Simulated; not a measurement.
# Se2Ti2, PBE: a self-consistent calculation at fixed positions

Program: an electronic-structure code (development build), plane waves with its own PAW datasets. The cell matches entry 1538059 of the Crystallography Open Database, at 1.013 times its volume per atom.

## Input

Lengths are in Å, energies in eV and positions fractional. Keys for the starting density, mixing and convergence are left out.

```yaml
crystal:
  lattice:
    - [3.58991383, 0.0, 0.0]
    - [-1.79495691, 3.10895575, 0.0]
    - [0.0, 0.0, 6.02000934]
  atoms:
    - { symbol: Se, position: [0.0, 0.0, 0.0] }
    - { symbol: Se, position: [0.0, 0.0, 0.5] }
    - { symbol: Ti, position: [0.3333, 0.6667, 0.25] }
    - { symbol: Ti, position: [0.6666, 0.3333, 0.75] }
kpoints:
  mp_grid: { grid: [6, 6, 3], shift: [0.0, 0.0, 0.0] }
magnetization:
  spin_polarized: false
scf:
  occupations: { method: gaussian, width: 0.0518 }
  lower_state_search: "off"
hamiltonian:
  pseudopotentials: { kind: paw }
  xc: pbe
basis:
  ecutwfc: 420
```

## Result

- Free energy: -15940.4208 eV per cell, -3985.1052 eV per atom (its zero depends on the PAW datasets)
- Energy extrapolated to zero smearing: -15940.4179 eV per cell
- Valence electrons: 56
- k-points at the start of the run: 26
- Spin: not polarised

Electrons near each atom are the smooth valence density's integral over a sphere (radii in Å: Se 1.40, Ti 1.40). The spheres may overlap, only waves up to 11 Å⁻¹ are summed, and the values aren't ionic charges.

| Atom | Electrons |
|---|---|
| Se 1 | 15.43 |
| Se 2 | 15.43 |
| Ti 3 | 11.12 |
| Ti 4 | 11.12 |

Long-wave Fourier components of the smooth valence density, as its integral over the cell times exp(-iG·r), in electrons:

| h k l | d, Å | Re | Im |
|---|---|---|---|
| 1 0 0 | 3.109 | 14.8 | 0.00 |
| 1 -1 0 | 3.109 | 14.8 | 0.00 |
| 0 1 0 | 3.109 | 14.8 | 0.00 |
| 0 0 2 | 3.010 | 7.08 | 0.00 |
| 1 0 1 | 2.762 | -11.8 | 0.00 |
| 1 0 -1 | 2.762 | 11.8 | 0.00 |
| 1 -1 1 | 2.762 | 11.8 | 0.00 |
| 1 -1 -1 | 2.762 | -11.8 | 0.00 |
| 0 1 1 | 2.762 | 11.8 | 0.00 |
| 0 1 -1 | 2.762 | -11.8 | 0.00 |
| 1 0 2 | 2.163 | 22.2 | 0.00 |
| 1 0 -2 | 2.163 | 22.2 | 0.00 |
| 1 -1 2 | 2.163 | 22.2 | 0.00 |
| 1 -1 -2 | 2.163 | 22.2 | 0.00 |

This state isn't known to be the ground state.
